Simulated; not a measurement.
# Ti4S8, r2SCAN: a self-consistent calculation at fixed positions

Program: an electronic-structure code (development build), plane waves with its own PAW datasets. The cell is a slab in vacuum. It was generated, and needn't be a real material.

## Input

Lengths are in Å, energies in eV and positions fractional. Keys for the starting density, mixing and convergence are left out.

```yaml
crystal:
  lattice:
    - [3.48551, 0.0, 0.0]
    - [1.753415, -3.026546, 0.0]
    - [0.0, 0.0, 61.733869]
  atoms:
    - { symbol: Ti, position: [0.112577, 0.110183, 0.097434] }
    - { symbol: Ti, position: [0.300891, 0.349335, 0.287587] }
    - { symbol: Ti, position: [0.437173, 0.488722, 0.485968] }
    - { symbol: Ti, position: [0.704617, 0.701532, 0.676661] }
    - { symbol: S, position: [0.764658, 0.818593, 0.075332] }
    - { symbol: S, position: [0.939477, 0.898869, 0.267736] }
    - { symbol: S, position: [0.139676, 0.12522, 0.458686] }
    - { symbol: S, position: [0.34291, 0.352386, 0.656783] }
    - { symbol: S, position: [0.444508, 0.422999, 0.123693] }
    - { symbol: S, position: [0.588626, 0.698945, 0.315565] }
    - { symbol: S, position: [0.890236, 0.822935, 0.506732] }
    - { symbol: S, position: [0.03542, 0.026526, 0.706693] }
kpoints:
  mp_grid: { grid: [6, 6, 1], shift: [0.5, 0.0, 0.0] }
magnetization:
  spin_polarized: false
scf:
  occupations: { method: fermi_dirac, width: 0.0256 }
  lower_state_search: "off"
hamiltonian:
  pseudopotentials: { kind: paw }
  xc: r2scan
basis:
  ecutwfc: 500
```

## Result

- Free energy: -17278.5066 eV per cell, -1439.8755 eV per atom (its zero depends on the PAW datasets)
- Energy extrapolated to zero smearing: -17278.5058 eV per cell
- Valence electrons: 96
- k-points at the start of the run: 18
- Spin: not polarised

Electrons near each atom are the smooth valence density's integral over a sphere (radii in Å: Ti 1.40, S 1.32). The spheres may overlap, only waves up to 11 Å⁻¹ are summed, and the values aren't ionic charges.

| Atom | Electrons |
|---|---|
| Ti 1 | 10.81 |
| Ti 2 | 11.07 |
| Ti 3 | 11.01 |
| Ti 4 | 10.85 |
| S 5 | 5.39 |
| S 6 | 5.58 |
| S 7 | 5.17 |
| S 8 | 5.50 |
| S 9 | 5.21 |
| S 10 | 5.15 |
| S 11 | 5.53 |
| S 12 | 5.07 |

Long-wave Fourier components of the smooth valence density, as its integral over the cell times exp(-iG·r), in electrons:

| h k l | d, Å | Re | Im |
|---|---|---|---|
| 0 0 1 | 61.734 | -20.4 | -17.8 |
| 0 0 2 | 30.867 | -4.63 | -24.4 |
| 0 0 3 | 20.578 | 9.15 | -16.7 |
| 0 0 4 | 15.434 | 10.1 | -2.28 |
| 0 0 5 | 12.347 | -71.3 | -28.8 |
| 0 0 6 | 10.289 | 14.2 | 29.9 |
| 0 0 7 | 8.819 | -3.15 | 18.5 |
| 0 0 8 | 7.717 | -4.04 | 3.96 |
| 0 0 9 | 6.859 | 0.04 | -0.46 |
| 0 0 10 | 6.173 | 26.5 | 27.9 |
| 0 0 11 | 5.612 | -0.11 | -22.6 |
| 0 0 12 | 5.144 | 6.79 | -7.02 |
| 0 0 13 | 4.749 | -4.64 | 0.91 |
| 0 0 14 | 4.410 | 1.15 | -2.03 |

This state isn't known to be the ground state.
